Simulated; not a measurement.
# Th3Fe9, PBE: a self-consistent calculation at fixed positions

Program: an electronic-structure code (development build), plane waves with its own PAW datasets. The cell is strained, with displaced atoms. It was generated, and needn't be a real material.

## Input

Lengths are in Å, energies in eV and positions fractional. Keys for the starting density, mixing and convergence are left out.

```yaml
crystal:
  lattice:
    - [5.229438, -0.019559, 0.060793]
    - [-2.631657, 4.584935, -0.046168]
    - [0.109857, -3.079627, 8.513448]
  atoms:
    - { symbol: Th, position: [0.001446, 0.999216, 0.011113] }
    - { symbol: Fe, position: [0.346123, 0.665178, 0.991549] }
    - { symbol: Fe, position: [0.711723, 0.330246, 0.018824] }
    - { symbol: Th, position: [0.161719, 0.29823, 0.442944] }
    - { symbol: Th, position: [0.850295, 0.722048, 0.569058] }
    - { symbol: Fe, position: [0.604034, 0.632586, 0.225091] }
    - { symbol: Fe, position: [0.614999, 0.218091, 0.248127] }
    - { symbol: Fe, position: [0.034432, 0.621174, 0.243806] }
    - { symbol: Fe, position: [0.391527, 0.357213, 0.764128] }
    - { symbol: Fe, position: [0.963849, 0.410179, 0.768201] }
    - { symbol: Fe, position: [0.414487, 0.786852, 0.773927] }
    - { symbol: Fe, position: [0.516621, 0.984976, 0.482979] }
kpoints:
  mp_grid: { grid: [4, 4, 2], shift: [0.5, 0.5, 0.5] }
magnetization:
  spin_polarized: false
scf:
  occupations: { method: fermi_dirac }
  lower_state_search: "off"
hamiltonian:
  pseudopotentials: { kind: paw }
  xc: pbe
basis:
  ecutwfc: 420
```

## Result

- Free energy: -80021.3741 eV per cell, -6668.4478 eV per atom (its zero depends on the PAW datasets)
- Energy extrapolated to zero smearing: -80020.9378 eV per cell
- Valence electrons: 180
- k-points at the start of the run: 16
- Spin: not polarised

Electrons near each atom are the smooth valence density's integral over a sphere (radii in Å: Th 1.40, Fe 1.40). The spheres may overlap, only waves up to 11 Å⁻¹ are summed, and the values aren't ionic charges.

| Atom | Electrons |
|---|---|
| Th 1 | 8.58 |
| Fe 2 | 15.94 |
| Fe 3 | 15.96 |
| Th 4 | 8.73 |
| Th 5 | 8.72 |
| Fe 6 | 15.91 |
| Fe 7 | 16.03 |
| Fe 8 | 16.05 |
| Fe 9 | 15.90 |
| Fe 10 | 15.90 |
| Fe 11 | 16.10 |
| Fe 12 | 15.57 |

Long-wave Fourier components of the smooth valence density, as the integral over the cell of the density times exp(-iG·r), in electrons:

| h k l | d, Å | Re | Im |
|---|---|---|---|
| 0 0 1 | 8.501 | 15.0 | -2.76 |
| 0 1 -1 | 4.508 | -23.9 | 2.57 |
| 1 0 0 | 4.468 | -26.5 | 4.99 |
| 1 -1 0 | 4.465 | -30.8 | 4.52 |
| 1 -1 1 | 4.321 | -25.8 | 4.35 |
| 0 1 0 | 4.297 | -29.3 | 2.74 |
| 0 0 2 | 4.250 | -23.2 | 3.39 |
| 1 0 -1 | 4.242 | -24.5 | 0.65 |
| 0 1 -2 | 3.729 | 27.5 | -2.48 |
| 1 0 1 | 3.720 | 23.6 | 0.70 |
| 1 -1 -1 | 3.665 | 17.0 | -0.76 |
| 1 -1 2 | 3.438 | -11.7 | -0.16 |
| 0 1 1 | 3.394 | -16.0 | -1.13 |
| 1 0 -2 | 3.357 | -13.0 | 4.12 |

This state isn't known to be the ground state. Spin polarisation was switched off, and a magnetic state may lie much lower.
